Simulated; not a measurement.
# Au2Ta6, r2SCAN with spin-orbit coupling: a self-consistent calculation at fixed positions

Program: an electronic-structure code (development build), plane waves with its own PAW datasets. The cell is a known structure type with other elements put in, at an estimated volume. It was generated, and needn't be a real material.

## Input

Lengths are in Å, energies in eV and positions fractional. Keys for the starting density, mixing and convergence are left out.

```yaml
crystal:
  lattice:
    - [5.223189, 0.0, 0.0]
    - [0.0, 5.223189, 0.0]
    - [0.0, 0.0, 5.223189]
  atoms:
    - { symbol: Au, position: [0.0, 0.0, 0.0] }
    - { symbol: Au, position: [0.5, 0.5, 0.5] }
    - { symbol: Ta, position: [0.25, 0.0, 0.5] }
    - { symbol: Ta, position: [0.5, 0.75, 0.0] }
    - { symbol: Ta, position: [0.75, 0.0, 0.5] }
    - { symbol: Ta, position: [0.5, 0.25, 0.0] }
    - { symbol: Ta, position: [0.0, 0.5, 0.75] }
    - { symbol: Ta, position: [0.0, 0.5, 0.25] }
kpoints:
  mp_grid: { grid: [4, 4, 4], shift: [0.0, 0.0, 0.0] }
magnetization:
  noncollinear: true
  spin_orbit: true
scf:
  occupations: { method: cold, width: 0.0145 }
hamiltonian:
  pseudopotentials: { kind: paw_fr }
  xc: r2scan
basis:
  ecutwfc: 500
```

## Result

- Free energy: -85800.4726 eV per cell, -10725.0591 eV per atom (its zero depends on the PAW datasets)
- Energy extrapolated to zero smearing: -85800.4724 eV per cell
- Valence electrons: 116
- k-points at the start of the run: 10
- Spin: spinor wavefunctions, with every site's spin moment under 0.01 μB

Electrons near each atom are the smooth valence density's integral over a sphere (radii in Å: Au 1.40, Ta 1.40). The spheres may overlap, only waves up to 11 Å⁻¹ are summed, and the values aren't ionic charges.

| Atom | Electrons |
|---|---|
| Au 1 | 18.14 |
| Au 2 | 18.14 |
| Ta 3 | 11.27 |
| Ta 4 | 11.27 |
| Ta 5 | 11.27 |
| Ta 6 | 11.27 |
| Ta 7 | 11.27 |
| Ta 8 | 11.27 |

Long-wave Fourier components of the smooth valence density, as its integral over the cell times exp(-iG·r), in electrons:

| h k l | d, Å | Re | Im |
|---|---|---|---|
| 0 1 1 | 3.693 | 11.0 | 0.00 |
| 0 1 -1 | 3.693 | 11.0 | 0.00 |
| 1 0 1 | 3.693 | 11.0 | 0.00 |
| 1 0 -1 | 3.693 | 11.0 | 0.00 |
| 1 1 0 | 3.693 | 11.0 | 0.00 |
| 1 -1 0 | 3.693 | 11.0 | 0.00 |
| 0 0 2 | 2.612 | 31.5 | 0.00 |
| 0 2 0 | 2.612 | 31.5 | 0.00 |
| 2 0 0 | 2.612 | 31.5 | 0.00 |
| 0 1 2 | 2.336 | 18.2 | 0.00 |
| 0 1 -2 | 2.336 | 18.2 | 0.00 |
| 0 2 1 | 2.336 | -18.2 | 0.00 |
| 0 2 -1 | 2.336 | -18.2 | 0.00 |
| 1 0 2 | 2.336 | -18.2 | 0.00 |

This state isn't known to be the ground state.
